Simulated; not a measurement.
# B4Ag5Ca2, PBE: a self-consistent calculation at fixed positions

Program: an electronic-structure code (development build), plane waves with its own PAW datasets. The cell is a known structure type with other elements put in, at an estimated volume. It was generated, and needn't be a real material.

## Input

Lengths are in Å, energies in eV and positions fractional. Keys for the starting density, mixing and convergence are left out.

```yaml
crystal:
  lattice:
    - [-5.827645, 0.0, 0.0]
    - [2.913822, 0.0, 5.987745]
    - [2.913822, 5.19098, 0.0]
  atoms:
    - { symbol: B, position: [0.4695, 0.2598, 0.6792] }
    - { symbol: B, position: [0.7903, 0.2598, 0.3208] }
    - { symbol: B, position: [0.5305, 0.7402, 0.3208] }
    - { symbol: B, position: [0.2097, 0.7402, 0.6792] }
    - { symbol: Ag, position: [0.25, 0.5, 0.5] }
    - { symbol: Ag, position: [0.75, 0.5, 0.5] }
    - { symbol: Ag, position: [0.5, 0.0, 0.0] }
    - { symbol: Ca, position: [0.1424, 0.2848, 0.0] }
    - { symbol: Ca, position: [0.8576, 0.7152, 0.0] }
    - { symbol: Ag, position: [0.0, 0.0, 0.5] }
    - { symbol: Ag, position: [0.5, 0.0, 0.5] }
kpoints:
  mp_grid: { grid: [4, 3, 4], shift: [0.0, 0.5, 0.5] }
magnetization:
  spin_polarized: false
scf:
  occupations: { method: fermi_dirac }
  lower_state_search: "off"
hamiltonian:
  pseudopotentials: { kind: paw }
  xc: pbe
basis:
  ecutwfc: 420
```

## Result

- Free energy: -42204.8949 eV per cell, -3836.8086 eV per atom (its zero depends on the PAW datasets)
- Energy extrapolated to zero smearing: -42204.8268 eV per cell
- Valence electrons: 127
- k-points at the start of the run: 16
- Spin: not polarised

Electrons near each atom are the smooth valence density's integral over a sphere (radii in Å: B 1.15, Ag 1.40, Ca 1.40). The spheres may overlap, only waves up to 11 Å⁻¹ are summed, and the values aren't ionic charges.

| Atom | Electrons |
|---|---|
| B 1 | 2.60 |
| B 2 | 2.60 |
| B 3 | 2.60 |
| B 4 | 2.60 |
| Ag 5 | 18.41 |
| Ag 6 | 18.41 |
| Ag 7 | 18.33 |
| Ca 8 | 8.38 |
| Ca 9 | 8.38 |
| Ag 10 | 18.30 |
| Ag 11 | 18.30 |

Long-wave Fourier components of the smooth valence density, as its integral over the cell times exp(-iG·r), in electrons:

| h k l | d, Å | Re | Im |
|---|---|---|---|
| 0 1 0 | 5.988 | 12.7 | 0.00 |
| 0 0 1 | 5.191 | -37.4 | 0.00 |
| 1 0 0 | 4.678 | -9.74 | 0.00 |
| 1 0 -1 | 4.678 | -9.74 | 0.00 |
| 1 -1 0 | 4.678 | -9.74 | 0.00 |
| 1 -1 -1 | 4.678 | -9.74 | 0.00 |
| 0 1 1 | 3.922 | 12.0 | 0.00 |
| 0 1 -1 | 3.922 | 12.0 | 0.00 |
| 1 -2 0 | 3.139 | -21.0 | 0.00 |
| 1 1 0 | 3.139 | -21.0 | 0.00 |
| 1 1 -1 | 3.139 | -21.0 | 0.00 |
| 1 -2 -1 | 3.139 | -21.0 | 0.00 |
| 0 2 0 | 2.994 | 47.3 | 0.00 |
| 2 -1 -1 | 2.914 | -21.1 | 0.00 |

This state isn't known to be the ground state.
